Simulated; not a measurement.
# NBiCa3, LDA: a self-consistent calculation at fixed positions

Program: an electronic-structure code (development build), plane waves with its own PAW datasets. The cell is strained, with displaced atoms. It was generated, and needn't be a real material.

## Input

Lengths are in Å, energies in eV and positions fractional. Keys for the starting density, mixing and convergence are left out.

```yaml
crystal:
  lattice:
    - [4.814337, -0.006886, 0.010503]
    - [-0.006886, 4.930079, -0.011677]
    - [0.010503, -0.011677, 4.625861]
  atoms:
    - { symbol: "N", position: [0.505704, 0.521905, 0.476155] }
    - { symbol: Bi, position: [0.003753, 0.016657, 0.020038] }
    - { symbol: Ca, position: [0.976233, 0.534927, 0.517311] }
    - { symbol: Ca, position: [0.51335, 0.025646, 0.467506] }
    - { symbol: Ca, position: [0.48463, 0.476003, 0.992092] }
kpoints:
  mp_grid: { grid: [4, 4, 4], shift: [0.5, 0.0, 0.5] }
magnetization:
  spin_polarized: false
scf:
  occupations: { method: fermi_dirac }
  lower_state_search: "off"
hamiltonian:
  pseudopotentials: { kind: paw }
  xc: lda
basis:
  ecutwfc: 420
```

## Result

- Free energy: -17783.1955 eV per cell, -3556.6391 eV per atom (its zero depends on the PAW datasets)
- Energy extrapolated to zero smearing: -17783.1949 eV per cell
- Valence electrons: 50
- k-points at the start of the run: 32
- Spin: not polarised

Electrons near each atom are the smooth valence density's integral over a sphere (radii in Å: N 1.02, Bi 1.40, Ca 1.40). The spheres may overlap, only waves up to 11 Å⁻¹ are summed, and the values aren't ionic charges.

| Atom | Electrons |
|---|---|
| N 1 | 4.77 |
| Bi 2 | 13.07 |
| Ca 3 | 8.63 |
| Ca 4 | 8.59 |
| Ca 5 | 8.68 |

Long-wave Fourier components of the smooth valence density, as its integral over the cell times exp(-iG·r), in electrons:

| h k l | d, Å | Re | Im |
|---|---|---|---|
| 0 1 0 | 4.930 | -0.49 | -1.31 |
| 1 0 0 | 4.814 | -0.71 | 0.93 |
| 0 0 1 | 4.626 | -0.59 | -2.44 |
| 1 -1 0 | 3.449 | 7.30 | -1.94 |
| 1 1 0 | 3.440 | 6.76 | 1.63 |
| 0 1 -1 | 3.382 | 6.99 | -0.03 |
| 0 1 1 | 3.365 | 6.27 | -5.48 |
| 1 0 1 | 3.343 | 6.54 | -1.29 |
| 1 0 -1 | 3.328 | 6.44 | -3.40 |
| 1 -1 1 | 2.774 | 19.4 | 1.66 |
| 1 1 -1 | 2.760 | 19.1 | -0.02 |
| 1 1 1 | 2.760 | 19.1 | -1.33 |
| 1 -1 -1 | 2.756 | 18.8 | 2.83 |
| 0 2 0 | 2.465 | 21.9 | -4.10 |

This state isn't known to be the ground state.
